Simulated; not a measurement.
# HfCa3O, a composed functional: a self-consistent calculation at fixed positions

Program: an electronic-structure code (development build), plane waves with its own PAW datasets. The cell is a known structure type with other elements put in, at an estimated volume. It was generated, and needn't be a real material.

## Input

Lengths are in Å, energies in eV and positions fractional. Keys for the starting density, mixing and convergence are left out.

```yaml
crystal:
  lattice:
    - [4.634953, 0.0, 0.0]
    - [0.0, 4.634953, 0.0]
    - [0.0, 0.0, 4.634953]
  atoms:
    - { symbol: Hf, position: [0.5, 0.5, 0.5] }
    - { symbol: Ca, position: [0.5, 0.0, 0.0] }
    - { symbol: Ca, position: [0.0, 0.5, 0.0] }
    - { symbol: Ca, position: [0.0, 0.0, 0.5] }
    - { symbol: O, position: [0.0, 0.0, 0.0] }
kpoints:
  mp_grid: { grid: [4, 4, 4], shift: [0.5, 0.5, 0.5] }
magnetization:
  spin_polarized: false
scf:
  occupations: { method: gaussian, width: 0.1383 }
  lower_state_search: "off"
hamiltonian:
  pseudopotentials: { kind: paw }
  xc: { exchange: { rpbe: 0.87, slater: 0.13 }, correlation: pbe }
basis:
  ecutwfc: 420
```

## Result

- Free energy: -21691.5876 eV per cell, -4338.3175 eV per atom (its zero depends on the PAW datasets)
- Energy extrapolated to zero smearing: -21691.5463 eV per cell
- Valence electrons: 62
- k-points at the start of the run: 4
- Spin: not polarised

Electrons near each atom are the smooth valence density's integral over a sphere (radii in Å: Hf 1.40, Ca 1.40, O 0.95). The spheres may overlap, only waves up to 11 Å⁻¹ are summed, and the values aren't ionic charges.

| Atom | Electrons |
|---|---|
| Hf 1 | 23.94 |
| Ca 2 | 8.75 |
| Ca 3 | 8.75 |
| Ca 4 | 8.75 |
| O 5 | 5.71 |

Long-wave Fourier components of the smooth valence density, as its integral over the cell times exp(-iG·r), in electrons:

| h k l | d, Å | Re | Im |
|---|---|---|---|
| 0 0 1 | 4.635 | -8.60 | 0.00 |
| 0 1 0 | 4.635 | -8.60 | 0.00 |
| 1 0 0 | 4.635 | -8.60 | 0.00 |
| 0 1 1 | 3.277 | 17.0 | 0.00 |
| 0 1 -1 | 3.277 | 17.0 | 0.00 |
| 1 0 1 | 3.277 | 17.0 | 0.00 |
| 1 0 -1 | 3.277 | 17.0 | 0.00 |
| 1 1 0 | 3.277 | 17.0 | 0.00 |
| 1 -1 0 | 3.277 | 17.0 | 0.00 |
| 1 1 1 | 2.676 | -26.9 | 0.00 |
| 1 1 -1 | 2.676 | -26.9 | 0.00 |
| 1 -1 1 | 2.676 | -26.9 | 0.00 |
| 1 -1 -1 | 2.676 | -26.9 | 0.00 |
| 0 0 2 | 2.317 | 31.2 | 0.00 |

This state isn't known to be the ground state.
